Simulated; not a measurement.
# K2F10, r2SCAN: a self-consistent calculation at fixed positions

Program: an electronic-structure code (development build), plane waves with its own PAW datasets. The cell is a known structure type with other elements put in, then strained and with its atoms displaced. It was generated, and needn't be a real material.

## Input

Lengths are in Å, energies in eV and positions fractional. Keys for the starting density, mixing and convergence are left out.

```yaml
crystal:
  lattice:
    - [0.050536, 5.740361, -0.135146]
    - [5.617666, 0.050536, -0.069936]
    - [2.89701, 3.017014, -5.160445]
  atoms:
    - { symbol: K, position: [0.246644, 0.256185, 0.494369] }
    - { symbol: K, position: [0.75074, 0.726779, 0.507173] }
    - { symbol: F, position: [0.748429, 0.28118, 0.733665] }
    - { symbol: F, position: [0.277131, 0.469995, 0.772361] }
    - { symbol: F, position: [0.454913, 0.94877, 0.76191] }
    - { symbol: F, position: [0.965632, 0.75863, 0.736975] }
    - { symbol: F, position: [0.726986, 0.535193, 0.219598] }
    - { symbol: F, position: [0.213693, 0.708999, 0.261217] }
    - { symbol: F, position: [0.045795, 0.248544, 0.227066] }
    - { symbol: F, position: [0.538125, 0.013498, 0.253947] }
    - { symbol: F, position: [0.506576, 0.978987, 0.013548] }
    - { symbol: F, position: [0.939718, 0.442722, 0.041659] }
kpoints:
  mp_grid: { grid: [4, 4, 4], shift: [0.5, 0.0, 0.5] }
magnetization:
  spin_polarized: false
scf:
  occupations: { method: fermi_dirac }
  lower_state_search: "off"
hamiltonian:
  pseudopotentials: { kind: paw }
  xc: r2scan
basis:
  ecutwfc: 500
```

## Result

- Free energy: -11159.8169 eV per cell, -929.9847 eV per atom (its zero depends on the PAW datasets)
- Energy extrapolated to zero smearing: -11159.7613 eV per cell
- Valence electrons: 88
- k-points at the start of the run: 32
- Spin: not polarised

Electrons near each atom are the smooth valence density's integral over a sphere (radii in Å: K 1.40, F 0.96). The spheres may overlap, only waves up to 11 Å⁻¹ are summed, and the values aren't ionic charges.

| Atom | Electrons |
|---|---|
| K 1 | 7.93 |
| K 2 | 7.99 |
| F 3 | 6.53 |
| F 4 | 6.53 |
| F 5 | 6.48 |
| F 6 | 6.52 |
| F 7 | 6.58 |
| F 8 | 6.54 |
| F 9 | 6.52 |
| F 10 | 6.51 |
| F 11 | 6.33 |
| F 12 | 6.47 |

Long-wave Fourier components of the smooth valence density, as its integral over the cell times exp(-iG·r), in electrons:

| h k l | d, Å | Re | Im |
|---|---|---|---|
| 1 0 1 | 5.092 | -1.16 | -0.38 |
| 0 0 1 | 5.053 | -0.22 | -1.68 |
| 0 1 1 | 4.960 | -1.02 | -1.08 |
| 1 0 0 | 4.889 | -0.92 | 1.85 |
| 0 1 0 | 4.859 | -3.40 | 0.31 |
| 1 1 1 | 4.047 | -14.2 | -1.63 |
| 1 -1 0 | 3.979 | -15.4 | 0.41 |
| 1 1 2 | 3.240 | -23.1 | -2.79 |
| 1 -1 1 | 3.150 | -16.8 | 4.12 |
| 1 -1 -1 | 3.103 | -21.3 | 0.50 |
| 1 1 0 | 3.083 | -21.5 | -3.93 |
| 1 0 2 | 2.966 | 6.76 | -2.11 |
| 0 1 2 | 2.920 | -0.43 | 0.50 |
| 2 0 1 | 2.867 | 2.97 | 1.10 |

This state isn't known to be the ground state.
